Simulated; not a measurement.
# N5Ge6, r2SCAN: a self-consistent calculation at fixed positions

Program: an electronic-structure code (development build), plane waves with its own PAW datasets. The cell is a crystal's, with a point defect. It was generated, and needn't be a real material.

## Input

Lengths are in Å, energies in eV and positions fractional. Keys for the starting density, mixing and convergence are left out.

```yaml
crystal:
  lattice:
    - [5.696746, 0.010846, 0.012688]
    - [2.838979, -4.949185, -0.005844]
    - [1.886842, -0.009652, -5.377257]
  atoms:
    - { symbol: "N", position: [0.913212, 0.652672, 0.259656] }
    - { symbol: Ge, position: [0.44096, 0.673745, 0.75167] }
    - { symbol: Ge, position: [0.133413, 0.327804, 0.741087] }
    - { symbol: Ge, position: [0.580331, 0.344676, 0.310658] }
    - { symbol: "N", position: [0.233728, 0.612243, 0.496651] }
    - { symbol: "N", position: [0.793739, 0.359521, 0.474864] }
    - { symbol: Ge, position: [0.357081, 0.347098, 0.994978] }
    - { symbol: "N", position: [0.660387, 0.697106, 0.958839] }
    - { symbol: Ge, position: [0.297165, 0.970475, 0.255504] }
    - { symbol: Ge, position: [0.715842, 0.00767, 0.728965] }
    - { symbol: "N", position: [0.541814, 0.947148, 0.477431] }
kpoints:
  mp_grid: { grid: [4, 4, 4], shift: [0.0, 0.5, 0.5] }
magnetization:
  spin_polarized: false
scf:
  occupations: { method: methfessel_paxton, width: 0.2478 }
  lower_state_search: "off"
hamiltonian:
  pseudopotentials: { kind: paw }
  xc: r2scan
basis:
  ecutwfc: 500
```

## Result

- Free energy: -27726.3335 eV per cell, -2520.5758 eV per atom (its zero depends on the PAW datasets)
- Energy extrapolated to zero smearing: -27726.3322 eV per cell
- Valence electrons: 109
- k-points at the start of the run: 32
- Spin: not polarised

Electrons near each atom are the smooth valence density's integral over a sphere (radii in Å: N 1.02, Ge 1.40). The spheres may overlap, only waves up to 11 Å⁻¹ are summed, and the values aren't ionic charges.

| Atom | Electrons |
|---|---|
| N 1 | 4.25 |
| Ge 2 | 13.12 |
| Ge 3 | 12.83 |
| Ge 4 | 13.58 |
| N 5 | 4.78 |
| N 6 | 4.75 |
| Ge 7 | 13.52 |
| N 8 | 4.70 |
| Ge 9 | 12.76 |
| Ge 10 | 12.99 |
| N 11 | 4.70 |

Long-wave Fourier components of the smooth valence density, as its integral over the cell times exp(-iG·r), in electrons:

| h k l | d, Å | Re | Im |
|---|---|---|---|
| 0 0 1 | 5.381 | -3.96 | 8.60 |
| 0 1 0 | 4.955 | -6.92 | -9.43 |
| 1 0 0 | 4.738 | -27.6 | -9.45 |
| 1 1 0 | 4.718 | -4.66 | 4.11 |
| 1 0 1 | 4.206 | -5.52 | -5.97 |
| 1 1 1 | 4.205 | -14.5 | -4.18 |
| 0 1 1 | 3.654 | -8.30 | -5.05 |
| 0 1 -1 | 3.636 | -1.27 | 0.31 |
| 1 0 -1 | 3.137 | -1.39 | -10.9 |
| 1 1 -1 | 3.125 | -2.72 | 12.6 |
| 1 -1 0 | 2.821 | 2.71 | 9.15 |
| 1 2 0 | 2.808 | 6.00 | -0.12 |
| 2 1 1 | 2.803 | 6.96 | -7.38 |
| 1 1 2 | 2.699 | -1.41 | 16.1 |

This state isn't known to be the ground state.
